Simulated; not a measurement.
# Li2SnZnBr2Y2, a composed functional: a self-consistent calculation at fixed positions

Program: an electronic-structure code (development build), plane waves with its own PAW datasets. The cell is a stack of two films. It was generated, and needn't be a real material.

## Input

Lengths are in Å, energies in eV and positions fractional. Keys for the starting density, mixing and convergence are left out.

```yaml
crystal:
  lattice:
    - [4.31378, -0.016213, -0.007313]
    - [-2.142849, -3.716653, -0.000683]
    - [-0.02217, 0.015191, 12.951416]
  atoms:
    - { symbol: Li, position: [0.897705, 0.307052, 0.221494] }
    - { symbol: Li, position: [0.572896, 0.668921, 0.036484] }
    - { symbol: Sn, position: [0.258477, 0.011467, 0.160993] }
    - { symbol: Zn, position: [0.633223, 0.654962, 0.319301] }
    - { symbol: Br, position: [0.036472, 0.252241, 0.778583] }
    - { symbol: Br, position: [0.38486, 0.996636, 0.589962] }
    - { symbol: "Y", position: [0.006826, 0.226932, 0.474021] }
    - { symbol: "Y", position: [0.332025, 0.882713, 0.890627] }
kpoints:
  mp_grid: { grid: [5, 5, 2], shift: [0.0, 0.5, 0.5] }
magnetization:
  spin_polarized: false
scf:
  occupations: { method: cold, width: 0.0688 }
  lower_state_search: "off"
hamiltonian:
  pseudopotentials: { kind: paw }
  xc: { exchange: r2scan, correlation: pbe }
basis:
  ecutwfc: 500
```

## Result

- Free energy: -23081.2154 eV per cell, -2885.1519 eV per atom (its zero depends on the PAW datasets)
- Energy extrapolated to zero smearing: -23081.2155 eV per cell
- Valence electrons: 68
- k-points at the start of the run: 25
- Spin: not polarised

Electrons near each atom are the smooth valence density's integral over a sphere (radii in Å: Li 1.40, Sn 1.40, Zn 1.40, Br 1.40, Y 1.40). The spheres may overlap, only waves up to 11 Å⁻¹ are summed, and the values aren't ionic charges.

| Atom | Electrons |
|---|---|
| Li 1 | 2.97 |
| Li 2 | 2.72 |
| Sn 3 | 12.22 |
| Zn 4 | 11.08 |
| Br 5 | 6.22 |
| Br 6 | 6.22 |
| Y 7 | 8.73 |
| Y 8 | 8.75 |

Long-wave Fourier components of the smooth valence density, as its integral over the cell times exp(-iG·r), in electrons:

| h k l | d, Å | Re | Im |
|---|---|---|---|
| 0 0 1 | 12.951 | -1.05 | -10.6 |
| 0 0 2 | 6.476 | -5.23 | 3.89 |
| 0 0 3 | 4.317 | -11.7 | 5.54 |
| 1 0 0 | 3.745 | -2.95 | -9.69 |
| 0 1 0 | 3.725 | 12.0 | 1.12 |
| 1 -1 0 | 3.721 | 2.60 | -0.51 |
| 1 0 -1 | 3.602 | -9.76 | -12.7 |
| 1 0 1 | 3.594 | 0.78 | -4.67 |
| 0 1 -1 | 3.582 | 0.51 | 3.93 |
| 1 -1 -1 | 3.578 | 0.06 | 2.71 |
| 0 1 1 | 3.577 | 10.4 | 8.61 |
| 1 -1 1 | 3.575 | -11.0 | -20.6 |
| 1 0 -2 | 3.248 | 10.6 | -0.56 |
| 0 0 4 | 3.238 | -4.73 | -1.00 |

This state isn't known to be the ground state.
